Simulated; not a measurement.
# In4Re2B4, r2SCAN: a self-consistent calculation at fixed positions

Program: an electronic-structure code (development build), plane waves with its own PAW datasets. The cell is a known structure type with other elements put in, at an estimated volume. It was generated, and needn't be a real material.

## Input

Lengths are in Å, energies in eV and positions fractional. Keys for the starting density, mixing and convergence are left out.

```yaml
crystal:
  lattice:
    - [6.60518, 0.0, 0.0]
    - [0.0, 6.60518, 0.0]
    - [0.0, 0.0, 3.571366]
  atoms:
    - { symbol: In, position: [0.18, 0.68, 0.5] }
    - { symbol: In, position: [0.32, 0.18, 0.5] }
    - { symbol: In, position: [0.82, 0.32, 0.5] }
    - { symbol: In, position: [0.68, 0.82, 0.5] }
    - { symbol: Re, position: [0.0, 0.0, 0.0] }
    - { symbol: Re, position: [0.5, 0.5, 0.0] }
    - { symbol: B, position: [0.389, 0.889, 0.0] }
    - { symbol: B, position: [0.111, 0.389, 0.0] }
    - { symbol: B, position: [0.611, 0.111, 0.0] }
    - { symbol: B, position: [0.889, 0.611, 0.0] }
kpoints:
  mp_grid: { grid: [3, 3, 5], shift: [0.0, 0.0, 0.0] }
magnetization:
  spin_polarized: false
scf:
  occupations: { method: fermi_dirac }
  lower_state_search: "off"
hamiltonian:
  pseudopotentials: { kind: paw }
  xc: r2scan
basis:
  ecutwfc: 500
```

## Result

- Free energy: -44826.2195 eV per cell, -4482.6219 eV per atom (its zero depends on the PAW datasets)
- Energy extrapolated to zero smearing: -44826.1152 eV per cell
- Valence electrons: 94
- k-points at the start of the run: 9
- Spin: not polarised

Electrons near each atom are the smooth valence density's integral over a sphere (radii in Å: In 1.40, Re 1.40, B 1.15). The spheres may overlap, only waves up to 11 Å⁻¹ are summed, and the values aren't ionic charges.

| Atom | Electrons |
|---|---|
| In 1 | 11.47 |
| In 2 | 11.47 |
| In 3 | 11.47 |
| In 4 | 11.47 |
| Re 5 | 13.36 |
| Re 6 | 13.36 |
| B 7 | 2.50 |
| B 8 | 2.50 |
| B 9 | 2.50 |
| B 10 | 2.50 |

Long-wave Fourier components of the smooth valence density, as its integral over the cell times exp(-iG·r), in electrons:

| h k l | d, Å | Re | Im |
|---|---|---|---|
| 1 1 0 | 4.671 | 10.7 | 0.00 |
| 1 -1 0 | 4.671 | 10.7 | 0.00 |
| 0 0 1 | 3.571 | -8.14 | 0.00 |
| 0 2 0 | 3.303 | -1.70 | 0.00 |
| 2 0 0 | 3.303 | -1.70 | 0.00 |
| 1 2 0 | 2.954 | -17.6 | 0.00 |
| 1 -2 0 | 2.954 | 17.6 | 0.00 |
| 2 1 0 | 2.954 | 17.6 | 0.00 |
| 2 -1 0 | 2.954 | -17.6 | 0.00 |
| 1 1 1 | 2.837 | 17.7 | 0.00 |
| 1 1 -1 | 2.837 | 17.7 | 0.00 |
| 1 -1 1 | 2.837 | 17.7 | 0.00 |
| 1 -1 -1 | 2.837 | 17.7 | 0.00 |
| 0 2 1 | 2.425 | 28.6 | 0.00 |

This state isn't known to be the ground state.
